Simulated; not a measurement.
# In3Y3Ge2Ni, PBE: a self-consistent calculation at fixed positions

Program: an electronic-structure code (development build), plane waves with its own PAW datasets. The cell is a known structure type with other elements put in, then strained and with its atoms displaced. It was generated, and needn't be a real material.

## Input

Lengths are in Å, energies in eV and positions fractional. Keys for the starting density, mixing and convergence are left out.

```yaml
crystal:
  lattice:
    - [7.499181, -0.017973, 0.003712]
    - [-0.017973, 7.523358, -0.020342]
    - [0.002221, -0.012169, 4.4918]
  atoms:
    - { symbol: In, position: [0.209087, 0.007853, 0.543899] }
    - { symbol: In, position: [0.774545, 0.757693, 0.48836] }
    - { symbol: In, position: [0.002311, 0.222337, 0.456367] }
    - { symbol: "Y", position: [0.575139, 0.957408, 0.995874] }
    - { symbol: "Y", position: [0.415852, 0.391852, 0.954966] }
    - { symbol: "Y", position: [0.992879, 0.599389, 0.025669] }
    - { symbol: Ge, position: [0.303927, 0.631972, 0.514435] }
    - { symbol: Ge, position: [0.660511, 0.340287, 0.483292] }
    - { symbol: Ni, position: [0.997011, 0.995475, 0.979605] }
kpoints:
  mp_grid: { grid: [3, 3, 4], shift: [0.5, 0.5, 0.5] }
magnetization:
  spin_polarized: false
scf:
  occupations: { method: gaussian, width: 0.0418 }
  lower_state_search: "off"
hamiltonian:
  pseudopotentials: { kind: paw }
  xc: pbe
basis:
  ecutwfc: 420
```

## Result

- Free energy: -42768.0126 eV per cell, -4752.0014 eV per atom (its zero depends on the PAW datasets)
- Energy extrapolated to zero smearing: -42768.0094 eV per cell
- Valence electrons: 118
- k-points at the start of the run: 18
- Spin: not polarised

Electrons near each atom are the smooth valence density's integral over a sphere (radii in Å: In 1.40, Y 1.40, Ge 1.40, Ni 1.38). The spheres may overlap, only waves up to 11 Å⁻¹ are summed, and the values aren't ionic charges.

| Atom | Electrons |
|---|---|
| In 1 | 11.71 |
| In 2 | 11.52 |
| In 3 | 11.68 |
| Y 4 | 8.72 |
| Y 5 | 8.84 |
| Y 6 | 8.78 |
| Ge 7 | 12.74 |
| Ge 8 | 12.77 |
| Ni 9 | 17.36 |

Long-wave Fourier components of the smooth valence density, as its integral over the cell times exp(-iG·r), in electrons:

| h k l | d, Å | Re | Im |
|---|---|---|---|
| 0 1 0 | 7.523 | 9.69 | 0.83 |
| 1 0 0 | 7.499 | 15.2 | -0.87 |
| 1 -1 0 | 5.324 | 16.9 | -2.09 |
| 1 1 0 | 5.298 | 21.3 | 0.71 |
| 0 0 1 | 4.492 | -14.6 | 2.25 |
| 0 1 -1 | 3.866 | 15.2 | -0.35 |
| 1 0 1 | 3.855 | 13.0 | -1.53 |
| 1 0 -1 | 3.852 | 1.43 | 3.71 |
| 0 1 1 | 3.848 | 12.0 | 6.64 |
| 0 2 0 | 3.762 | 9.88 | 0.30 |
| 2 0 0 | 3.750 | 7.74 | -3.41 |
| 1 -1 1 | 3.441 | 10.1 | 4.02 |
| 1 1 -1 | 3.432 | -7.39 | 17.1 |
| 1 -1 -1 | 3.425 | 5.92 | -3.61 |

This state isn't known to be the ground state.
